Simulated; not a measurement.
# NiMn, PBE: a self-consistent calculation at fixed positions

Program: an electronic-structure code (development build), plane waves with its own PAW datasets. The cell is a known structure type with other elements put in, at an estimated volume. It was generated, and needn't be a real material.

## Input

Lengths are in Å, energies in eV and positions fractional. Keys for the starting density, mixing and convergence are left out.

```yaml
crystal:
  lattice:
    - [3.57552072, 1.78776036, 1.78776036]
    - [1.78776036, 3.57552072, 1.78776036]
    - [1.78776036, 1.78776036, 3.57552072]
  atoms:
    - { symbol: Ni, position: [0.0, 0.0, 0.0], spin: 1.62, spin_axis: [0.59, 0.13272, 0.79642] }
    - { symbol: Mn, position: [0.5, 0.5, 0.5], spin: 3.65, spin_axis: [-0.53046, -0.67992, 0.50628] }
kpoints:
  mp_grid: { grid: [8, 8, 8], shift: [0.0, 0.0, 0.0] }
magnetization:
  noncollinear: true
  spin_orbit: false
scf:
  occupations: { method: fermi_dirac }
hamiltonian:
  pseudopotentials: { kind: paw }
  xc: pbe
basis:
  ecutwfc: 420
```

## Result

The moments were held by a constraint that the input above leaves out: spin_locking {"lock_directions": true}.

- Free energy: -9738.3503 eV per cell, -4869.1751 eV per atom (its zero depends on the PAW datasets)
- Energy extrapolated to zero smearing: -9738.2894 eV per cell
- Valence electrons: 33
- k-points at the start of the run: 65
- Spin: spinor wavefunctions
- Total spin moment of the cell: about (-0.8, -1.0, 0.8) μB

Electrons near each atom are the smooth valence density's integral over a sphere (radii in Å: Ni 1.38, Mn 1.40). The spheres may overlap, only waves up to 11 Å⁻¹ are summed, and the values aren't ionic charges. The spin moments are the program's own, under a smooth weight round each atom that overlaps its neighbours', so an atom can show some of a neighbour's spin and they needn't add up to the total.

| Atom | Electrons | Spin moment (x, y, z), μB |
|---|---|---|
| Ni 1 | 17.96 | -0.02, -0.03, 0.02 |
| Mn 2 | 14.87 | -0.77, -0.98, 0.73 |

Long-wave Fourier components of the smooth valence density, as the integral over the cell of the density times exp(-iG·r), in electrons:

| h k l | d, Å | Re | Im |
|---|---|---|---|
| 1 1 1 | 4.129 | 3.17 | 0.00 |
| 0 0 1 | 2.156 | 3.08 | 0.00 |
| 0 1 0 | 2.156 | 3.08 | 0.00 |
| 1 0 0 | 2.156 | 3.08 | 0.00 |
| 0 1 1 | 2.064 | 18.4 | 0.00 |
| 1 0 1 | 2.064 | 18.4 | 0.00 |
| 1 1 0 | 2.064 | 18.4 | 0.00 |
| 2 2 2 | 2.064 | 18.4 | 0.00 |
| 1 1 2 | 1.788 | 16.0 | 0.00 |
| 1 2 1 | 1.788 | 16.0 | 0.00 |
| 2 1 1 | 1.788 | 16.0 | 0.00 |
| 1 2 2 | 1.641 | 2.73 | 0.00 |
| 2 1 2 | 1.641 | 2.73 | 0.00 |
| 2 2 1 | 1.641 | 2.73 | 0.00 |
